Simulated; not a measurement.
# Rh4Lu2, r2SCANh: a self-consistent calculation at fixed positions

Program: an electronic-structure code (development build), plane waves with its own PAW datasets. The cell matches entry 1537888 of the Crystallography Open Database, at 1.026 times its volume per atom.

## Input

Lengths are in Å, energies in eV and positions fractional. Keys for the starting density, mixing and convergence are left out.

```yaml
crystal:
  lattice:
    - [0.0, 3.74022106, 3.74022106]
    - [3.74022106, 0.0, 3.74022106]
    - [3.74022106, 3.74022106, 0.0]
  atoms:
    - { symbol: Rh, position: [0.625, 0.625, 0.625] }
    - { symbol: Rh, position: [0.125, 0.625, 0.625] }
    - { symbol: Rh, position: [0.625, 0.625, 0.125] }
    - { symbol: Rh, position: [0.625, 0.125, 0.625] }
    - { symbol: Lu, position: [0.0, 0.0, 0.0] }
    - { symbol: Lu, position: [0.25, 0.25, 0.25] }
kpoints:
  mp_grid: { grid: [3, 3, 3], shift: [0, 0, 0] }
magnetization:
  spin_polarized: false
scf:
  occupations: { method: fermi_dirac }
hamiltonian:
  pseudopotentials: { kind: paw }
  xc: r2scanh
basis:
  ecutwfc: 500
```

## Result

The hybrid ran on the mesh above. Its free energy and density were then corrected to a 4×4×4 mesh, by adding the change that an r2SCAN run showed between the two meshes.

- Free energy: -55146.7487 eV per cell, -9191.1248 eV per atom (its zero depends on the PAW datasets)
- Valence electrons: 118
- k-points at the start of the run: 4
- Spin: not polarised

Electrons near each atom are the smooth valence density's integral over a sphere (radii in Å: Rh 1.40, Lu 1.40). The spheres may overlap, only waves up to 11 Å⁻¹ are summed, and the values aren't ionic charges.

| Atom | Electrons |
|---|---|
| Rh 1 | 16.46 |
| Rh 2 | 16.46 |
| Rh 3 | 16.46 |
| Rh 4 | 16.46 |
| Lu 5 | 22.89 |
| Lu 6 | 22.89 |

Long-wave Fourier components of the smooth valence density, as the integral over the cell of the density times exp(-iG·r), in electrons:

| h k l | d, Å | Re | Im |
|---|---|---|---|
| 0 1 0 | 4.319 | 1.22 | -1.22 |
| 1 0 0 | 4.319 | 1.22 | -1.22 |
| 1 1 1 | 4.319 | 1.22 | 1.22 |
| 0 0 1 | 4.319 | 1.22 | -1.22 |
| 1 2 1 | 2.645 | 31.6 | 0.00 |
| 1 -1 0 | 2.645 | 31.6 | 0.00 |
| 2 1 1 | 2.645 | 31.6 | 0.00 |
| 0 1 -1 | 2.645 | 31.6 | 0.00 |
| 1 0 -1 | 2.645 | 31.6 | 0.00 |
| 1 1 2 | 2.645 | 31.6 | 0.00 |
| 0 2 1 | 2.255 | 25.3 | 25.3 |
| 1 1 -1 | 2.255 | 25.3 | -25.3 |
| 1 2 0 | 2.255 | 25.3 | 25.3 |
| 1 -1 1 | 2.255 | 25.3 | -25.3 |

This state isn't known to be the ground state.
